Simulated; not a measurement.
# Zr2N2Br2, r2SCAN with spin-orbit coupling: a self-consistent calculation at fixed positions

Program: an electronic-structure code (development build), plane waves with its own PAW datasets. The cell is strained, with displaced atoms. It was generated, and needn't be a real material.

## Input

Lengths are in Å, energies in eV and positions fractional. Keys for the starting density, mixing and convergence are left out.

```yaml
crystal:
  lattice:
    - [4.18152, -0.011217, 0.01823]
    - [-0.009759, 3.637322, -0.001312]
    - [0.038538, -0.003189, 8.77905]
  atoms:
    - { symbol: Zr, position: [0.996266, 0.503772, 0.096999] }
    - { symbol: Zr, position: [0.496383, 0.99308, 0.902725] }
    - { symbol: "N", position: [0.000321, 0.998104, 0.967031] }
    - { symbol: "N", position: [0.4989, 0.490136, 0.032418] }
    - { symbol: Br, position: [0.005746, 0.996477, 0.352579] }
    - { symbol: Br, position: [0.507378, 0.495676, 0.646714] }
kpoints:
  mp_grid: { grid: [4, 5, 2], shift: [0.0, 0.0, 0.5] }
magnetization:
  noncollinear: true
  spin_orbit: true
scf:
  occupations: { method: gaussian, width: 0.1826 }
hamiltonian:
  pseudopotentials: { kind: paw_fr }
  xc: r2scan
basis:
  ecutwfc: 500
```

## Result

- Free energy: -14739.5305 eV per cell, -2456.5884 eV per atom (its zero depends on the PAW datasets)
- Energy extrapolated to zero smearing: -14739.5305 eV per cell
- Valence electrons: 48
- k-points at the start of the run: 20
- Spin: spinor wavefunctions, with every site's spin moment under 0.01 μB

Electrons near each atom are the smooth valence density's integral over a sphere (radii in Å: Zr 1.40, N 1.02, Br 1.40). The spheres may overlap, only waves up to 11 Å⁻¹ are summed, and the values aren't ionic charges.

| Atom | Electrons |
|---|---|
| Zr 1 | 10.14 |
| Zr 2 | 10.14 |
| N 3 | 5.05 |
| N 4 | 5.05 |
| Br 5 | 6.08 |
| Br 6 | 6.08 |

Long-wave Fourier components of the smooth valence density, as the integral over the cell of the density times exp(-iG·r), in electrons:

| h k l | d, Å | Re | Im |
|---|---|---|---|
| 0 0 1 | 8.779 | 19.4 | 0.02 |
| 0 0 2 | 4.389 | 11.0 | 0.02 |
| 1 0 1 | 3.788 | -0.07 | -13.2 |
| 1 0 -1 | 3.762 | 0.10 | 12.9 |
| 0 1 0 | 3.637 | 0.00 | 0.26 |
| 0 1 -1 | 3.361 | 0.00 | -3.19 |
| 0 1 1 | 3.360 | 0.01 | 3.56 |
| 1 0 2 | 3.041 | 0.46 | -2.75 |
| 1 0 -2 | 3.014 | -0.48 | 2.69 |
| 0 0 3 | 2.926 | 8.16 | 0.06 |
| 0 1 -2 | 2.802 | 0.27 | -17.6 |
| 0 1 2 | 2.800 | -0.36 | 17.5 |
| 1 -1 0 | 2.752 | 0.85 | -0.69 |
| 1 1 0 | 2.737 | 0.83 | -0.16 |

This state isn't known to be the ground state.
